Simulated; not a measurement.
# Th2S2O2, a composed functional: a self-consistent calculation at fixed positions

Program: an electronic-structure code (development build), plane waves with its own PAW datasets. The cell is disordered. It was generated, and needn't be a real material.

## Input

Lengths are in Å, energies in eV and positions fractional. Keys for the starting density, mixing and convergence are left out.

```yaml
crystal:
  lattice:
    - [3.968434, -0.611849, -0.042356]
    - [0.126254, 5.43437, 0.552061]
    - [-1.330439, 0.531255, 4.932124]
  atoms:
    - { symbol: Th, position: [0.5729, 0.871432, 0.38371] }
    - { symbol: Th, position: [0.101033, 0.394274, 0.669505] }
    - { symbol: S, position: [0.622929, 0.061847, 0.859783] }
    - { symbol: S, position: [0.128709, 0.509084, 0.148228] }
    - { symbol: O, position: [0.092313, 0.154352, 0.294234] }
    - { symbol: O, position: [0.177249, 0.926944, 0.67668] }
kpoints:
  mp_grid: { grid: [5, 4, 4], shift: [0.5, 0.5, 0.5] }
magnetization:
  spin_polarized: false
scf:
  occupations: { method: fermi_dirac, width: 0.0824 }
  lower_state_search: "off"
hamiltonian:
  pseudopotentials: { kind: paw }
  xc:
    exchange: { pbe: { weight: 1.0, kappa: 0.907, mu: 0.1137 } }
    correlation: pbesol
basis:
  ecutwfc: 420
```

## Result

- Free energy: -28961.5774 eV per cell, -4826.9296 eV per atom (its zero depends on the PAW datasets)
- Energy extrapolated to zero smearing: -28961.5266 eV per cell
- Valence electrons: 48
- k-points at the start of the run: 40
- Spin: not polarised

Electrons near each atom are the smooth valence density's integral over a sphere (radii in Å: Th 1.40, S 1.32, O 0.95). The spheres may overlap, only waves up to 11 Å⁻¹ are summed, and the values aren't ionic charges.

| Atom | Electrons |
|---|---|
| Th 1 | 8.69 |
| Th 2 | 8.76 |
| S 3 | 5.66 |
| S 4 | 5.63 |
| O 5 | 5.62 |
| O 6 | 5.64 |

Long-wave Fourier components of the smooth valence density, as its integral over the cell times exp(-iG·r), in electrons:

| h k l | d, Å | Re | Im |
|---|---|---|---|
| 0 1 0 | 5.343 | 6.81 | -2.71 |
| 0 0 1 | 4.860 | -7.64 | 1.12 |
| 0 1 1 | 3.933 | -2.15 | -1.95 |
| 1 0 0 | 3.840 | 5.77 | -8.14 |
| 1 0 -1 | 3.495 | -2.36 | 1.42 |
| 0 1 -1 | 3.331 | -3.55 | -2.02 |
| 1 -1 0 | 3.244 | -3.16 | 8.82 |
| 1 -1 -1 | 3.221 | -8.39 | 2.82 |
| 1 1 0 | 3.007 | -6.43 | -4.05 |
| 1 1 -1 | 2.698 | 3.31 | 2.75 |
| 1 0 1 | 2.688 | 0.12 | 2.25 |
| 0 2 0 | 2.671 | 5.25 | 3.50 |
| 0 2 1 | 2.524 | -5.05 | -0.96 |
| 1 1 1 | 2.436 | -1.93 | 6.76 |

This state isn't known to be the ground state.
